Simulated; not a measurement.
# Ta4O10, PBE: a self-consistent calculation at fixed positions

Program: an electronic-structure code (development build), plane waves with its own PAW datasets. The cell matches entry 2102123 of the Crystallography Open Database, at 1.000 times its volume per atom.

## Input

Lengths are in Å, energies in eV and positions fractional. Keys for the starting density, mixing and convergence are left out.

```yaml
crystal:
  lattice:
    - [6.39265, 2.42685, 0.0]
    - [6.39265, -2.42685, 0.0]
    - [1.36195, 0.0, -5.35719]
  atoms:
    - { symbol: Ta, position: [0.3865, 0.8925, 0.7377] }
    - { symbol: Ta, position: [0.1075, 0.6135, 0.7623] }
    - { symbol: Ta, position: [0.6135, 0.1075, 0.2623] }
    - { symbol: Ta, position: [0.8925, 0.3865, 0.2377] }
    - { symbol: O, position: [0.102, 0.898, 0.75] }
    - { symbol: O, position: [0.898, 0.102, 0.25] }
    - { symbol: O, position: [0.44, 0.338, 0.01] }
    - { symbol: O, position: [0.662, 0.56, 0.49] }
    - { symbol: O, position: [0.56, 0.662, 0.99] }
    - { symbol: O, position: [0.338, 0.44, 0.51] }
    - { symbol: O, position: [0.73, 0.868, 0.645] }
    - { symbol: O, position: [0.132, 0.27, 0.855] }
    - { symbol: O, position: [0.27, 0.132, 0.355] }
    - { symbol: O, position: [0.868, 0.73, 0.145] }
kpoints:
  mp_grid: { grid: [4, 4, 4], shift: [0.0, 0.0, 0.5] }
magnetization:
  spin_polarized: false
scf:
  occupations: { method: methfessel_paxton, width: 0.1889 }
  lower_state_search: "off"
hamiltonian:
  pseudopotentials: { kind: paw }
  xc: pbe
basis:
  ecutwfc: 420
```

## Result

- Free energy: -45415.7521 eV per cell, -3243.9823 eV per atom (its zero depends on the PAW datasets)
- Energy extrapolated to zero smearing: -45415.7521 eV per cell
- Valence electrons: 112
- k-points at the start of the run: 20
- Spin: not polarised

Electrons near each atom are the smooth valence density's integral over a sphere (radii in Å: Ta 1.40, O 0.95). The spheres may overlap, only waves up to 11 Å⁻¹ are summed, and the values aren't ionic charges.

| Atom | Electrons |
|---|---|
| Ta 1 | 12.48 |
| Ta 2 | 12.48 |
| Ta 3 | 12.48 |
| Ta 4 | 12.48 |
| O 5 | 5.83 |
| O 6 | 5.83 |
| O 7 | 5.97 |
| O 8 | 5.97 |
| O 9 | 5.97 |
| O 10 | 5.97 |
| O 11 | 5.81 |
| O 12 | 5.81 |
| O 13 | 5.81 |
| O 14 | 5.81 |

Long-wave Fourier components of the smooth valence density, as its integral over the cell times exp(-iG·r), in electrons:

| h k l | d, Å | Re | Im |
|---|---|---|---|
| 1 1 0 | 6.196 | -10.8 | 0.00 |
| 0 1 0 | 4.519 | -0.62 | 0.00 |
| 1 0 0 | 4.519 | -0.62 | 0.00 |
| 0 1 1 | 3.618 | -26.4 | 0.00 |
| 1 0 1 | 3.618 | 26.4 | 0.00 |
| 0 1 -1 | 3.311 | 19.8 | 0.00 |
| 1 0 -1 | 3.311 | -19.8 | 0.00 |
| 1 2 0 | 3.146 | 2.29 | 0.00 |
| 2 1 0 | 3.146 | 2.29 | 0.00 |
| 2 2 0 | 3.098 | -26.8 | 0.00 |
| 1 2 1 | 2.966 | 18.8 | 0.00 |
| 2 1 1 | 2.966 | -18.8 | 0.00 |
| 1 1 2 | 2.714 | 10.3 | 0.00 |
| 0 0 2 | 2.679 | -18.3 | 0.00 |

This state isn't known to be the ground state.
